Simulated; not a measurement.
# H4O4Pb3IrBr4, PBE: a self-consistent calculation at fixed positions

Program: an electronic-structure code (development build), plane waves with its own PAW datasets. The cell is a crystal's, with a point defect. It was generated, and needn't be a real material.

## Input

Lengths are in Å, energies in eV and positions fractional. Keys for the starting density, mixing and convergence are left out.

```yaml
crystal:
  lattice:
    - [7.114286, 0.283952, -0.130902]
    - [0.157066, 4.083741, -0.082562]
    - [-0.177492, -0.202384, 9.573266]
  atoms:
    - { symbol: H, position: [0.288308, 0.267003, 0.398729] }
    - { symbol: H, position: [0.184799, 0.783202, 0.883444] }
    - { symbol: H, position: [0.820441, 0.244958, 0.117062] }
    - { symbol: H, position: [0.706893, 0.759837, 0.601292] }
    - { symbol: O, position: [0.382697, 0.250212, 0.466834] }
    - { symbol: O, position: [0.118596, 0.707441, 0.963345] }
    - { symbol: O, position: [0.880383, 0.233969, 0.030112] }
    - { symbol: O, position: [0.621776, 0.723065, 0.521339] }
    - { symbol: Pb, position: [0.212595, 0.225273, 0.09035] }
    - { symbol: Ir, position: [0.302531, 0.722401, 0.576853] }
    - { symbol: Pb, position: [0.682787, 0.231668, 0.420902] }
    - { symbol: Pb, position: [0.803042, 0.731226, 0.909431] }
    - { symbol: Br, position: [0.062571, 0.738712, 0.328731] }
    - { symbol: Br, position: [0.444454, 0.249737, 0.817119] }
    - { symbol: Br, position: [0.562505, 0.736101, 0.177584] }
    - { symbol: Br, position: [0.941757, 0.229872, 0.679682] }
kpoints:
  mp_grid: { grid: [3, 5, 2], shift: [0.5, 0.5, 0.0] }
magnetization:
  spin_polarized: false
scf:
  occupations: { method: fermi_dirac }
  lower_state_search: "off"
hamiltonian:
  pseudopotentials: { kind: paw }
  xc: pbe
basis:
  ecutwfc: 420
```

## Result

- Free energy: -61119.7974 eV per cell, -3819.9873 eV per atom (its zero depends on the PAW datasets)
- Energy extrapolated to zero smearing: -61119.6672 eV per cell
- Valence electrons: 115
- k-points at the start of the run: 16
- Spin: not polarised

Electrons near each atom are the smooth valence density's integral over a sphere (radii in Å: H 0.66, O 0.95, Pb 1.40, Ir 1.40, Br 1.40). The spheres may overlap, only waves up to 11 Å⁻¹ are summed, and the values aren't ionic charges.

| Atom | Electrons |
|---|---|
| H 1 | 1.19 |
| H 2 | 1.00 |
| H 3 | 1.11 |
| H 4 | 1.04 |
| O 5 | 5.84 |
| O 6 | 5.82 |
| O 7 | 5.85 |
| O 8 | 5.83 |
| Pb 9 | 11.84 |
| Ir 10 | 15.36 |
| Pb 11 | 12.01 |
| Pb 12 | 11.90 |
| Br 13 | 6.04 |
| Br 14 | 6.01 |
| Br 15 | 6.10 |
| Br 16 | 6.05 |

Long-wave Fourier components of the smooth valence density, as its integral over the cell times exp(-iG·r), in electrons:

| h k l | d, Å | Re | Im |
|---|---|---|---|
| 0 0 1 | 9.563 | -4.24 | 1.35 |
| 1 0 0 | 7.095 | -2.86 | -3.41 |
| 1 0 -1 | 5.795 | 21.5 | 1.80 |
| 1 0 1 | 5.606 | 21.2 | 4.01 |
| 0 0 2 | 4.781 | 30.5 | -0.97 |
| 0 1 0 | 4.072 | -2.43 | 2.64 |
| 1 0 -2 | 4.030 | 19.0 | -2.70 |
| 1 0 2 | 3.903 | -22.3 | -0.79 |
| 0 1 -1 | 3.800 | 11.4 | -0.51 |
| 0 1 1 | 3.695 | -9.20 | -4.86 |
| 1 1 0 | 3.655 | 2.80 | 2.06 |
| 2 0 0 | 3.547 | -18.9 | 1.53 |
| 1 1 -1 | 3.476 | -18.2 | -4.33 |
| 1 -1 0 | 3.420 | -1.25 | 0.74 |

This state isn't known to be the ground state.
